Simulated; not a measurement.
# PdCoO5Cd3, r2SCAN: a self-consistent calculation at fixed positions

Program: an electronic-structure code (development build), plane waves with its own PAW datasets. The cell is a stack of two films. It was generated, and needn't be a real material.

## Input

Lengths are in Å, energies in eV and positions fractional. Keys for the starting density, mixing and convergence are left out.

```yaml
crystal:
  lattice:
    - [3.074898, 0.055754, 0.028228]
    - [1.489164, -2.641159, -0.00774]
    - [0.137549, 0.122965, 14.756426]
  atoms:
    - { symbol: Pd, position: [0.015735, 0.002757, 0.275307], spin: 1.0 }
    - { symbol: Co, position: [0.796204, 0.518763, 0.102932], spin: -3.0 }
    - { symbol: O, position: [0.507458, 0.218434, 0.062953] }
    - { symbol: O, position: [0.021603, 0.040138, 0.171176] }
    - { symbol: Cd, position: [0.974185, 0.566912, 0.39937] }
    - { symbol: Cd, position: [0.312166, 0.813674, 0.603333] }
    - { symbol: Cd, position: [0.624044, 0.145629, 0.812412] }
    - { symbol: O, position: [0.560429, 0.207099, 0.515568] }
    - { symbol: O, position: [0.093417, 0.510124, 0.717234] }
    - { symbol: O, position: [0.314876, 0.868489, 0.936111] }
kpoints:
  mp_grid: { grid: [7, 7, 2], shift: [0.5, 0.0, 0.5] }
magnetization:
  spin_polarized: true
scf:
  occupations: { method: fermi_dirac }
hamiltonian:
  pseudopotentials: { kind: paw }
  xc: r2scan
basis:
  ecutwfc: 500
```

## Result

- Free energy: -39751.5971 eV per cell, -3975.1597 eV per atom (its zero depends on the PAW datasets)
- Energy extrapolated to zero smearing: -39751.5324 eV per cell
- Valence electrons: 125
- k-points at the start of the run: 49
- Spin: collinear
- Total spin moment of the cell: about -3.6 μB

Electrons near each atom are the smooth valence density's integral over a sphere (radii in Å: Pd 1.40, Co 1.39, O 0.95, Cd 1.40). The spheres may overlap, only waves up to 11 Å⁻¹ are summed, and the values aren't ionic charges. The spin moments are the program's own, from other spheres that don't overlap.

| Atom | Electrons | Spin moment, μB |
|---|---|---|
| Pd 1 | 18.84 | -0.08 |
| Co 2 | 18.38 | -1.64 |
| O 3 | 5.77 | -0.31 |
| O 4 | 6.32 | -0.17 |
| Cd 5 | 19.06 | -0.01 |
| Cd 6 | 18.96 | 0.00 |
| Cd 7 | 18.79 | -0.01 |
| O 8 | 5.70 | -0.01 |
| O 9 | 5.68 | 0.01 |
| O 10 | 5.29 | -1.01 |

Long-wave Fourier components of the smooth valence density, as its integral over the cell times exp(-iG·r), in electrons:

| h k l | d, Å | Re | Im |
|---|---|---|---|
| 0 0 1 | 14.753 | -6.73 | -7.87 |
| 0 0 2 | 7.377 | -8.63 | -5.36 |
| 0 0 3 | 4.918 | -5.63 | -9.58 |
| 0 0 4 | 3.688 | -20.2 | -23.1 |
| 0 0 5 | 2.951 | 9.52 | -5.06 |
| 1 0 0 | 2.705 | 10.5 | 4.64 |
| 1 0 1 | 2.672 | 0.33 | -14.7 |
| 0 1 0 | 2.667 | 4.41 | 1.97 |
| 1 0 -1 | 2.650 | -17.4 | 45.3 |
| 0 1 -1 | 2.632 | -0.26 | -19.8 |
| 1 1 0 | 2.622 | 5.91 | 0.07 |
| 0 1 1 | 2.618 | 4.25 | -6.60 |
| 1 1 1 | 2.585 | -11.9 | -3.42 |
| 1 1 -1 | 2.579 | 13.6 | -4.88 |

This state isn't known to be the ground state.
